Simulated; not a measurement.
# Mn2P2, r2SCAN +U: a self-consistent calculation at fixed positions

Program: an electronic-structure code (development build), plane waves with its own PAW datasets. The cell is a known structure type with other elements put in, at an estimated volume. It was generated, and needn't be a real material.

## Input

Lengths are in Å, energies in eV and positions fractional. Keys for the starting density, mixing and convergence are left out.

```yaml
crystal:
  lattice:
    - [2.66561743, 2.66561743, 0.0]
    - [-2.66561743, 2.66561743, 0.0]
    - [0.0, 0.0, 5.33123486]
  atoms:
    - { symbol: Mn, position: [0.0, 0.0, 0.0], spin: 4.0 }
    - { symbol: Mn, position: [0.5, 0.5, 0.5], spin: 4.0 }
    - { symbol: P, position: [0.5, 0.0, 0.25] }
    - { symbol: P, position: [0.0, 0.5, 0.75] }
kpoints:
  mp_grid: { grid: [5, 5, 4], shift: [0.5, 0.5, 0.0] }
magnetization:
  spin_polarized: true
scf:
  occupations: { method: fermi_dirac }
hamiltonian:
  pseudopotentials: { kind: paw }
  xc: r2scan
  hubbard:
    projectors: all-electron-ortho-atomic
    sites: [{ species: Mn, l: d, u_eff: 6.68 }]
basis:
  ecutwfc: 500
```

## Result

- Free energy: -9322.9397 eV per cell, -2330.7349 eV per atom (its zero depends on the PAW datasets)
- Energy extrapolated to zero smearing: -9322.9136 eV per cell
- Valence electrons: 40
- k-points at the start of the run: 18
- Spin: collinear
- Total spin moment of the cell: about 8.0 μB

Electrons near each atom are the smooth valence density's integral over a sphere (radii in Å: Mn 1.40, P 1.39). The spheres may overlap, only waves up to 11 Å⁻¹ are summed, and the values aren't ionic charges. The spin moments are the program's own, from other spheres that don't overlap.

| Atom | Electrons | Spin moment, μB |
|---|---|---|
| Mn 1 | 14.44 | 4.12 |
| Mn 2 | 14.44 | 4.12 |
| P 3 | 4.87 | -0.39 |
| P 4 | 4.87 | -0.39 |

Long-wave Fourier components of the smooth valence density, as the integral over the cell of the density times exp(-iG·r), in electrons:

| h k l | d, Å | Re | Im |
|---|---|---|---|
| 0 1 1 | 3.078 | 20.8 | -3.90 |
| 0 1 -1 | 3.078 | 20.8 | 3.90 |
| 1 0 1 | 3.078 | 20.8 | 3.90 |
| 1 0 -1 | 3.078 | 20.8 | -3.90 |
| 0 0 2 | 2.666 | 16.4 | 0.00 |
| 1 1 0 | 2.666 | 16.4 | 0.00 |
| 1 -1 0 | 2.666 | 16.4 | 0.00 |
| 0 2 0 | 1.885 | 14.5 | 0.00 |
| 1 1 2 | 1.885 | 14.5 | 0.00 |
| 1 1 -2 | 1.885 | 14.5 | 0.00 |
| 1 -1 2 | 1.885 | 14.5 | 0.00 |
| 1 -1 -2 | 1.885 | 14.5 | 0.00 |
| 2 0 0 | 1.885 | 14.5 | 0.00 |
| 1 2 1 | 1.607 | 11.6 | -0.34 |

This state isn't known to be the ground state.
